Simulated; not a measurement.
# Si4Ru6Zr2, PBE: a self-consistent calculation at fixed positions

Program: an electronic-structure code (development build), plane waves with its own PAW datasets. The cell is a known structure type with other elements put in, at an estimated volume. It was generated, and needn't be a real material.

## Input

Lengths are in Å, energies in eV and positions fractional. Keys for the starting density, mixing and convergence are left out.

```yaml
crystal:
  lattice:
    - [2.724117, 4.718309, 0.0]
    - [-2.724117, 4.718309, 0.0]
    - [0.0, 0.0, 6.834289]
  atoms:
    - { symbol: Si, position: [0.3333, 0.3334, 0.0] }
    - { symbol: Si, position: [0.6666, 0.6667, 0.5] }
    - { symbol: Si, position: [0.6667, 0.6666, 0.0] }
    - { symbol: Si, position: [0.3334, 0.3333, 0.5] }
    - { symbol: Ru, position: [0.48, 0.51, 0.25] }
    - { symbol: Ru, position: [0.49, 0.99, 0.75] }
    - { symbol: Ru, position: [0.01, 0.48, 0.25] }
    - { symbol: Ru, position: [0.52, 0.49, 0.75] }
    - { symbol: Ru, position: [0.51, 0.01, 0.25] }
    - { symbol: Ru, position: [0.99, 0.52, 0.75] }
    - { symbol: Zr, position: [0.0, 0.0, 0.0] }
    - { symbol: Zr, position: [0.0, 0.0, 0.5] }
kpoints:
  mp_grid: { grid: [4, 4, 3], shift: [0.0, 0.0, 0.0] }
magnetization:
  spin_polarized: false
scf:
  occupations: { method: fermi_dirac, width: 0.056 }
  lower_state_search: "off"
hamiltonian:
  pseudopotentials: { kind: paw }
  xc: pbe
basis:
  ecutwfc: 420
```

## Result

- Free energy: -46188.4864 eV per cell, -3849.0405 eV per atom (its zero depends on the PAW datasets)
- Energy extrapolated to zero smearing: -46188.4423 eV per cell
- Valence electrons: 136
- k-points at the start of the run: 26
- Spin: not polarised

Electrons near each atom are the smooth valence density's integral over a sphere (radii in Å: Si 1.40, Ru 1.40, Zr 1.40). The spheres may overlap, only waves up to 11 Å⁻¹ are summed, and the values aren't ionic charges.

| Atom | Electrons |
|---|---|
| Si 1 | 4.55 |
| Si 2 | 4.55 |
| Si 3 | 4.55 |
| Si 4 | 4.55 |
| Ru 5 | 15.73 |
| Ru 6 | 15.73 |
| Ru 7 | 15.73 |
| Ru 8 | 15.73 |
| Ru 9 | 15.73 |
| Ru 10 | 15.73 |
| Zr 11 | 9.78 |
| Zr 12 | 9.78 |

Long-wave Fourier components of the smooth valence density, as its integral over the cell times exp(-iG·r), in electrons:

| h k l | d, Å | Re | Im |
|---|---|---|---|
| 0 1 0 | 4.718 | -13.1 | 0.00 |
| 1 0 0 | 4.718 | -13.1 | 0.00 |
| 1 1 0 | 4.718 | -13.1 | 0.00 |
| 0 1 1 | 3.883 | -2.98 | 0.00 |
| 0 1 -1 | 3.883 | 2.97 | 0.00 |
| 1 0 1 | 3.883 | -2.97 | 0.00 |
| 1 0 -1 | 3.883 | 2.98 | 0.00 |
| 1 1 1 | 3.883 | 2.98 | 0.00 |
| 1 1 -1 | 3.883 | -2.98 | 0.00 |
| 0 0 2 | 3.417 | -45.3 | 0.00 |
| 0 1 2 | 2.768 | 26.5 | 0.00 |
| 0 1 -2 | 2.768 | 26.5 | 0.00 |
| 1 0 2 | 2.768 | 26.5 | 0.00 |
| 1 0 -2 | 2.768 | 26.5 | 0.00 |

This state isn't known to be the ground state.
